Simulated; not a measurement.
# Cs2NiP6Na, PBEsol: a self-consistent calculation at fixed positions

Program: an electronic-structure code (development build), plane waves with its own PAW datasets. The cell is a known structure type with other elements put in, then strained and with its atoms displaced. It was generated, and needn't be a real material.

## Input

Lengths are in Å, energies in eV and positions fractional. Keys for the starting density, mixing and convergence are left out.

```yaml
crystal:
  lattice:
    - [0.095118, 4.669232, 4.464492]
    - [4.523399, 0.134755, 4.424855]
    - [4.636992, 4.743188, 0.021162]
  atoms:
    - { symbol: Cs, position: [0.269657, 0.229903, 0.23943] }
    - { symbol: Cs, position: [0.752437, 0.742253, 0.763091] }
    - { symbol: Ni, position: [0.026163, 0.979283, 0.010468] }
    - { symbol: P, position: [0.771397, 0.21461, 0.208529] }
    - { symbol: P, position: [0.222394, 0.771369, 0.226179] }
    - { symbol: P, position: [0.226317, 0.752101, 0.784456] }
    - { symbol: P, position: [0.770164, 0.210516, 0.777612] }
    - { symbol: P, position: [0.207158, 0.238716, 0.771258] }
    - { symbol: P, position: [0.762915, 0.774653, 0.231488] }
    - { symbol: Na, position: [0.524992, 0.504552, 0.483302] }
kpoints:
  mp_grid: { grid: [4, 4, 4], shift: [0.5, 0.5, 0.5] }
magnetization:
  spin_polarized: false
scf:
  occupations: { method: fermi_dirac, width: 0.0204 }
  lower_state_search: "off"
hamiltonian:
  pseudopotentials: { kind: paw }
  xc: pbesol
basis:
  ecutwfc: 420
```

## Result

- Free energy: -22885.9646 eV per cell, -2288.5965 eV per atom (its zero depends on the PAW datasets)
- Energy extrapolated to zero smearing: -22885.9601 eV per cell
- Valence electrons: 75
- k-points at the start of the run: 32
- Spin: not polarised

Electrons near each atom are the smooth valence density's integral over a sphere (radii in Å: Cs 1.40, Ni 1.38, P 1.39, Na 1.40). The spheres may overlap, only waves up to 11 Å⁻¹ are summed, and the values aren't ionic charges.

| Atom | Electrons |
|---|---|
| Cs 1 | 6.80 |
| Cs 2 | 6.80 |
| Ni 3 | 19.74 |
| P 4 | 4.71 |
| P 5 | 4.82 |
| P 6 | 4.50 |
| P 7 | 4.31 |
| P 8 | 4.67 |
| P 9 | 4.55 |
| Na 10 | 8.89 |

Long-wave Fourier components of the smooth valence density, as its integral over the cell times exp(-iG·r), in electrons:

| h k l | d, Å | Re | Im |
|---|---|---|---|
| 1 1 1 | 5.327 | 11.1 | -0.66 |
| 0 0 1 | 5.295 | 13.0 | -1.89 |
| 1 0 0 | 5.186 | 10.8 | -1.24 |
| 0 1 0 | 5.125 | 11.5 | 2.52 |
| 1 0 1 | 4.635 | 18.7 | -2.49 |
| 0 1 1 | 4.529 | 19.3 | -0.05 |
| 1 1 0 | 4.434 | 18.9 | -1.27 |
| 1 1 2 | 3.316 | 24.4 | -2.86 |
| 2 1 1 | 3.226 | 23.3 | -6.03 |
| 0 1 -1 | 3.182 | 23.4 | 2.64 |
| 1 0 -1 | 3.176 | 23.5 | -3.73 |
| 1 -1 0 | 3.168 | 22.9 | -4.93 |
| 1 2 1 | 3.161 | 23.6 | -0.11 |
| 2 1 2 | 2.823 | 6.74 | -3.38 |

This state isn't known to be the ground state.
